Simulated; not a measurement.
# Br6Rh2, r2SCAN: a self-consistent calculation at fixed positions

Program: an electronic-structure code (development build), plane waves with its own PAW datasets. The cell is a known structure type with other elements put in, at an estimated volume. It was generated, and needn't be a real material.

## Input

Lengths are in Å, energies in eV and positions fractional. Keys for the starting density, mixing and convergence are left out.

```yaml
crystal:
  lattice:
    - [6.568239, 0.0, 0.0]
    - [-3.28412, 5.688263, 0.0]
    - [0.0, 0.0, 7.037839]
  atoms:
    - { symbol: Br, position: [0.3333, 0.0, 0.25] }
    - { symbol: Br, position: [0.3333, 0.3333, 0.75] }
    - { symbol: Br, position: [0.0, 0.3333, 0.25] }
    - { symbol: Br, position: [0.6667, 0.0, 0.75] }
    - { symbol: Br, position: [0.6667, 0.6667, 0.25] }
    - { symbol: Br, position: [0.0, 0.6667, 0.75] }
    - { symbol: Rh, position: [0.3333, 0.6667, 0.25] }
    - { symbol: Rh, position: [0.6666, 0.3333, 0.75] }
kpoints:
  mp_grid: { grid: [3, 3, 3], shift: [0.0, 0.0, 0.5] }
magnetization:
  spin_polarized: false
scf:
  occupations: { method: fermi_dirac }
  lower_state_search: "off"
hamiltonian:
  pseudopotentials: { kind: paw }
  xc: r2scan
basis:
  ecutwfc: 500
```

## Result

- Free energy: -29585.9926 eV per cell, -3698.2491 eV per atom (its zero depends on the PAW datasets)
- Energy extrapolated to zero smearing: -29585.8733 eV per cell
- Valence electrons: 76
- k-points at the start of the run: 10
- Spin: not polarised

Electrons near each atom are the smooth valence density's integral over a sphere (radii in Å: Br 1.40, Rh 1.40). The spheres may overlap, only waves up to 11 Å⁻¹ are summed, and the values aren't ionic charges.

| Atom | Electrons |
|---|---|
| Br 1 | 6.20 |
| Br 2 | 6.20 |
| Br 3 | 6.20 |
| Br 4 | 6.20 |
| Br 5 | 6.20 |
| Br 6 | 6.20 |
| Rh 7 | 16.63 |
| Rh 8 | 16.63 |

Long-wave Fourier components of the smooth valence density, as the integral over the cell of the density times exp(-iG·r), in electrons:

| h k l | d, Å | Re | Im |
|---|---|---|---|
| 0 1 0 | 5.688 | -14.7 | 0.00 |
| 1 -1 0 | 5.688 | -14.7 | 0.00 |
| 1 0 0 | 5.688 | -14.7 | 0.00 |
| 0 1 1 | 4.424 | 23.3 | 0.00 |
| 0 1 -1 | 4.424 | -23.3 | 0.00 |
| 1 -1 1 | 4.424 | 23.3 | 0.01 |
| 1 -1 -1 | 4.424 | -23.3 | -0.01 |
| 1 0 1 | 4.424 | -23.3 | -0.01 |
| 1 0 -1 | 4.424 | 23.3 | 0.01 |
| 0 0 2 | 3.519 | -44.5 | 0.00 |
| 1 -2 0 | 3.284 | 13.0 | 0.01 |
| 1 1 0 | 3.284 | 13.0 | 0.01 |
| 2 -1 0 | 3.284 | 13.0 | 0.01 |
| 0 1 2 | 2.993 | 10.5 | 0.00 |

This state isn't known to be the ground state.
